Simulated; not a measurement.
# Mn2F6K2, a composed functional: a self-consistent calculation at fixed positions

Program: an electronic-structure code (development build), plane waves with its own PAW datasets. The cell matches entry 4030699 of the Crystallography Open Database, at 0.977 times its volume per atom.

## Input

Lengths are in Å, energies in eV and positions fractional. Keys for the starting density, mixing and convergence are left out.

```yaml
crystal:
  lattice:
    - [4.151875, 0.0, 0.0]
    - [0.0, 8.30375, 0.0]
    - [0.0, 0.0, 4.151875]
  atoms:
    - { symbol: Mn, position: [0.5, 0.25, 0.5], spin: 4.5 }
    - { symbol: Mn, position: [0.5, 0.75, 0.5], spin: -4.5 }
    - { symbol: F, position: [0.0, 0.25, 0.5] }
    - { symbol: F, position: [0.0, 0.75, 0.5] }
    - { symbol: F, position: [0.5, 0.0, 0.5] }
    - { symbol: F, position: [0.5, 0.5, 0.5] }
    - { symbol: F, position: [0.5, 0.25, 0.0] }
    - { symbol: F, position: [0.5, 0.75, 0.0] }
    - { symbol: K, position: [0.0, 0.0, 0.0] }
    - { symbol: K, position: [0.0, 0.5, 0.0] }
kpoints:
  mp_grid: { grid: [4, 2, 4], shift: [0.5, 0.0, 0.5] }
magnetization:
  spin_polarized: true
scf:
  occupations: { method: fermi_dirac, width: 0.0159 }
hamiltonian:
  pseudopotentials: { kind: paw }
  xc: { exchange: pbe, correlation: pbe }
basis:
  ecutwfc: 420
```

## Result

- Free energy: -15732.2303 eV per cell, -1573.2230 eV per atom (its zero depends on the PAW datasets)
- Energy extrapolated to zero smearing: -15732.2303 eV per cell
- Valence electrons: 90
- k-points at the start of the run: 6
- Spin: collinear
- Total spin moment of the cell: about 0.0 μB

Electrons near each atom are the smooth valence density's integral over a sphere (radii in Å: Mn 1.40, F 0.96, K 1.40). The spheres may overlap, only waves up to 11 Å⁻¹ are summed, and the values aren't ionic charges. The spin moments are the program's own, from other spheres that don't overlap.

| Atom | Electrons | Spin moment, μB |
|---|---|---|
| Mn 1 | 14.34 | 4.11 |
| Mn 2 | 14.34 | -4.11 |
| F 3 | 6.73 | 0.08 |
| F 4 | 6.73 | -0.08 |
| F 5 | 6.73 | 0.00 |
| F 6 | 6.73 | 0.00 |
| F 7 | 6.73 | 0.08 |
| F 8 | 6.73 | -0.08 |
| K 9 | 7.83 | 0.00 |
| K 10 | 7.83 | 0.00 |

Long-wave Fourier components of the smooth valence density, as its integral over the cell times exp(-iG·r), in electrons:

| h k l | d, Å | Re | Im |
|---|---|---|---|
| 0 0 1 | 4.152 | -23.7 | 0.00 |
| 0 2 0 | 4.152 | -23.7 | 0.00 |
| 1 0 0 | 4.152 | -23.7 | 0.00 |
| 0 2 1 | 2.936 | 19.4 | 0.00 |
| 0 2 -1 | 2.936 | 19.4 | 0.00 |
| 1 0 1 | 2.936 | 19.4 | 0.00 |
| 1 0 -1 | 2.936 | 19.4 | 0.00 |
| 1 2 0 | 2.936 | 19.4 | 0.00 |
| 1 -2 0 | 2.936 | 19.4 | 0.00 |
| 1 2 1 | 2.397 | 18.5 | 0.00 |
| 1 2 -1 | 2.397 | 18.5 | 0.00 |
| 1 -2 1 | 2.397 | 18.5 | 0.00 |
| 1 -2 -1 | 2.397 | 18.5 | 0.00 |
| 0 0 2 | 2.076 | 47.1 | 0.00 |

This state isn't known to be the ground state.
